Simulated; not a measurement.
# Ca2SbO6, BLYP: a self-consistent calculation at fixed positions

Program: an electronic-structure code (development build), plane waves with its own PAW datasets. The cell is a crystal's, with a point defect. It was generated, and needn't be a real material.

## Input

Lengths are in Å, energies in eV and positions fractional. Keys for the starting density, mixing and convergence are left out.

```yaml
crystal:
  lattice:
    - [5.243107, 0.001207, 0.005653]
    - [-2.620508, 4.541333, -0.012768]
    - [0.005417, -0.011001, 5.032833]
  atoms:
    - { symbol: Ca, position: [0.006101, 0.991894, 0.019098] }
    - { symbol: Sb, position: [0.345307, 0.680873, 0.507882] }
    - { symbol: Ca, position: [0.671733, 0.332562, 0.515057] }
    - { symbol: O, position: [0.390575, 0.003508, 0.269406] }
    - { symbol: O, position: [0.998417, 0.364891, 0.298909] }
    - { symbol: O, position: [0.630369, 0.653455, 0.280567] }
    - { symbol: O, position: [0.975181, 0.627796, 0.706271] }
    - { symbol: O, position: [0.642891, 0.993506, 0.701633] }
    - { symbol: O, position: [0.386565, 0.382623, 0.719823] }
kpoints:
  mp_grid: { grid: [4, 4, 4], shift: [0.0, 0.0, 0.5] }
magnetization:
  spin_polarized: false
scf:
  occupations: { method: fermi_dirac, width: 0.0253 }
  lower_state_search: "off"
hamiltonian:
  pseudopotentials: { kind: paw }
  xc: blyp
total_charge: -1
basis:
  ecutwfc: 420
```

## Result

- Free energy: -13551.1594 eV per cell, -1505.6844 eV per atom (its zero depends on the PAW datasets)
- Energy extrapolated to zero smearing: -13551.1447 eV per cell
- Valence electrons: 72
- k-points at the start of the run: 32
- Spin: not polarised

Electrons near each atom are the smooth valence density's integral over a sphere (radii in Å: Ca 1.40, Sb 1.40, O 0.95). The spheres may overlap, only waves up to 11 Å⁻¹ are summed, and the values aren't ionic charges.

| Atom | Electrons |
|---|---|
| Ca 1 | 8.53 |
| Sb 2 | 14.15 |
| Ca 3 | 10.36 |
| O 4 | 5.70 |
| O 5 | 5.69 |
| O 6 | 5.72 |
| O 7 | 5.74 |
| O 8 | 5.81 |
| O 9 | 5.72 |

Long-wave Fourier components of the smooth valence density, as its integral over the cell times exp(-iG·r), in electrons:

| h k l | d, Å | Re | Im |
|---|---|---|---|
| 0 0 1 | 5.033 | -19.5 | 0.24 |
| 0 1 0 | 4.542 | -4.70 | 4.78 |
| 1 0 0 | 4.542 | -7.15 | -0.77 |
| 1 -1 0 | 4.540 | -5.67 | 3.72 |
| 0 1 -1 | 3.379 | 14.1 | -0.46 |
| 1 -1 1 | 3.378 | 16.7 | -4.20 |
| 1 0 -1 | 3.372 | 15.2 | 1.82 |
| 1 0 1 | 3.371 | 13.4 | 0.20 |
| 0 1 1 | 3.365 | 14.3 | -5.24 |
| 1 -1 -1 | 3.364 | 14.2 | -4.34 |
| 1 1 0 | 2.623 | 5.54 | -1.32 |
| 1 -2 0 | 2.622 | 6.46 | -0.29 |
| 2 -1 0 | 2.622 | 6.54 | -2.13 |
| 0 0 2 | 2.516 | -3.99 | -3.89 |

This state isn't known to be the ground state.
